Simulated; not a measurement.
# LaSi2Cd2, a composed functional: a self-consistent calculation at fixed positions

Program: an electronic-structure code (development build), plane waves with its own PAW datasets. The cell is a known structure type with other elements put in, then strained and with its atoms displaced. It was generated, and needn't be a real material.

## Input

Lengths are in Å, energies in eV and positions fractional. Keys for the starting density, mixing and convergence are left out.

```yaml
crystal:
  lattice:
    - [0.043447, 4.583573, 0.004419]
    - [4.437477, 0.043447, -0.068884]
    - [2.322025, 2.308278, -5.299996]
  atoms:
    - { symbol: La, position: [0.995589, 0.013996, 0.004661] }
    - { symbol: Si, position: [0.395935, 0.412811, 0.204459] }
    - { symbol: Si, position: [0.608613, 0.581079, 0.786555] }
    - { symbol: Cd, position: [0.747682, 0.263288, 0.486186] }
    - { symbol: Cd, position: [0.253525, 0.750014, 0.486323] }
kpoints:
  mp_grid: { grid: [4, 5, 4], shift: [0.5, 0.5, 0.5] }
magnetization:
  spin_polarized: false
scf:
  occupations: { method: fermi_dirac, width: 0.0139 }
  lower_state_search: "off"
hamiltonian:
  pseudopotentials: { kind: paw }
  xc: { exchange: r2scan, correlation: pbe }
basis:
  ecutwfc: 500
```

## Result

- Free energy: -24079.3138 eV per cell, -4815.8628 eV per atom (its zero depends on the PAW datasets)
- Energy extrapolated to zero smearing: -24079.3130 eV per cell
- Valence electrons: 59
- k-points at the start of the run: 40
- Spin: not polarised

Electrons near each atom are the smooth valence density's integral over a sphere (radii in Å: La 1.40, Si 1.40, Cd 1.40). The spheres may overlap, only waves up to 11 Å⁻¹ are summed, and the values aren't ionic charges.

| Atom | Electrons |
|---|---|
| La 1 | 8.18 |
| Si 2 | 3.52 |
| Si 3 | 3.48 |
| Cd 4 | 18.88 |
| Cd 5 | 18.88 |

Long-wave Fourier components of the smooth valence density, as its integral over the cell times exp(-iG·r), in electrons:

| h k l | d, Å | Re | Im |
|---|---|---|---|
| 0 0 1 | 5.266 | -25.5 | -3.17 |
| 1 0 0 | 4.206 | 2.23 | 0.23 |
| 1 0 1 | 4.199 | 3.35 | -0.01 |
| 0 1 1 | 4.134 | 4.39 | -0.82 |
| 0 1 0 | 4.043 | 1.06 | -0.55 |
| 1 1 1 | 3.218 | -21.2 | -1.47 |
| 1 -1 0 | 3.157 | -21.2 | -0.64 |
| 0 1 2 | 2.795 | 3.31 | -0.58 |
| 1 0 -1 | 2.790 | 4.58 | 0.13 |
| 1 0 2 | 2.784 | 3.58 | -0.17 |
| 1 1 2 | 2.772 | 28.9 | 2.84 |
| 1 -1 -1 | 2.736 | 28.6 | -0.75 |
| 1 1 0 | 2.721 | 28.9 | -1.33 |
| 0 1 -1 | 2.712 | 4.67 | -0.33 |

This state isn't known to be the ground state.
